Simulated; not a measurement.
# N6F8, PBE: a self-consistent calculation at fixed positions

Program: an electronic-structure code (development build), plane waves with its own PAW datasets. The cell is a slab in vacuum. It was generated, and needn't be a real material.

## Input

Lengths are in Å, energies in eV and positions fractional. Keys for the starting density, mixing and convergence are left out.

```yaml
crystal:
  lattice:
    - [4.925928, 0.0, 0.0]
    - [2.326368, -4.406943, 0.0]
    - [0.0, 0.0, 14.573077]
  atoms:
    - { symbol: "N", position: [0.750326, 0.779864, 0.124499] }
    - { symbol: "N", position: [0.729914, 0.298704, 0.120695] }
    - { symbol: "N", position: [0.859875, 0.964841, 0.272305] }
    - { symbol: "N", position: [0.23477, 0.804783, 0.128529] }
    - { symbol: F, position: [0.432707, 0.467279, 0.059719] }
    - { symbol: F, position: [0.029835, 0.662743, 0.200007] }
    - { symbol: F, position: [0.536235, 0.658463, 0.190371] }
    - { symbol: F, position: [0.580568, 0.132528, 0.196076] }
    - { symbol: F, position: [0.441171, 0.930015, 0.059663] }
    - { symbol: F, position: [0.070351, 0.11886, 0.197214] }
    - { symbol: F, position: [0.903324, 0.466274, 0.054179] }
    - { symbol: F, position: [0.914949, 0.93449, 0.058244] }
    - { symbol: "N", position: [0.231859, 0.310607, 0.236692] }
    - { symbol: "N", position: [0.24326, 0.280663, 0.017338] }
kpoints:
  mp_grid: { grid: [4, 4, 1], shift: [0.0, 0.5, 0.0] }
magnetization:
  spin_polarized: false
scf:
  occupations: { method: fermi_dirac }
  lower_state_search: "off"
hamiltonian:
  pseudopotentials: { kind: paw }
  xc: pbe
basis:
  ecutwfc: 420
```

## Result

- Free energy: -8711.4162 eV per cell, -622.2440 eV per atom (its zero depends on the PAW datasets)
- Energy extrapolated to zero smearing: -8711.2753 eV per cell
- Valence electrons: 86
- k-points at the start of the run: 8
- Spin: not polarised

Electrons near each atom are the smooth valence density's integral over a sphere (radii in Å: N 1.02, F 0.96). The spheres may overlap, only waves up to 11 Å⁻¹ are summed, and the values aren't ionic charges.

| Atom | Electrons |
|---|---|
| N 1 | 4.73 |
| N 2 | 4.61 |
| N 3 | 4.39 |
| N 4 | 4.67 |
| F 5 | 6.71 |
| F 6 | 6.75 |
| F 7 | 6.72 |
| F 8 | 6.72 |
| F 9 | 6.72 |
| F 10 | 6.71 |
| F 11 | 6.72 |
| F 12 | 6.69 |
| N 13 | 4.57 |
| N 14 | 4.51 |

Long-wave Fourier components of the smooth valence density, as its integral over the cell times exp(-iG·r), in electrons:

| h k l | d, Å | Re | Im |
|---|---|---|---|
| 0 0 1 | 14.573 | 49.9 | -56.4 |
| 0 0 2 | 7.287 | -5.15 | -48.3 |
| 0 0 3 | 4.858 | -13.5 | -11.4 |
| 0 1 0 | 4.407 | 3.84 | 1.21 |
| 1 0 0 | 4.356 | 2.30 | 1.55 |
| 1 1 0 | 4.243 | -1.24 | 4.05 |
| 0 1 1 | 4.218 | 1.01 | -3.53 |
| 0 1 -1 | 4.218 | -3.05 | 5.96 |
| 1 0 1 | 4.174 | 1.04 | -2.34 |
| 1 0 -1 | 4.174 | -3.74 | 2.91 |
| 1 1 1 | 4.074 | 2.83 | -2.10 |
| 1 1 -1 | 4.074 | -5.30 | 0.04 |
| 0 1 2 | 3.771 | -0.50 | -0.88 |
| 0 1 -2 | 3.771 | -10.1 | -0.40 |

This state isn't known to be the ground state.
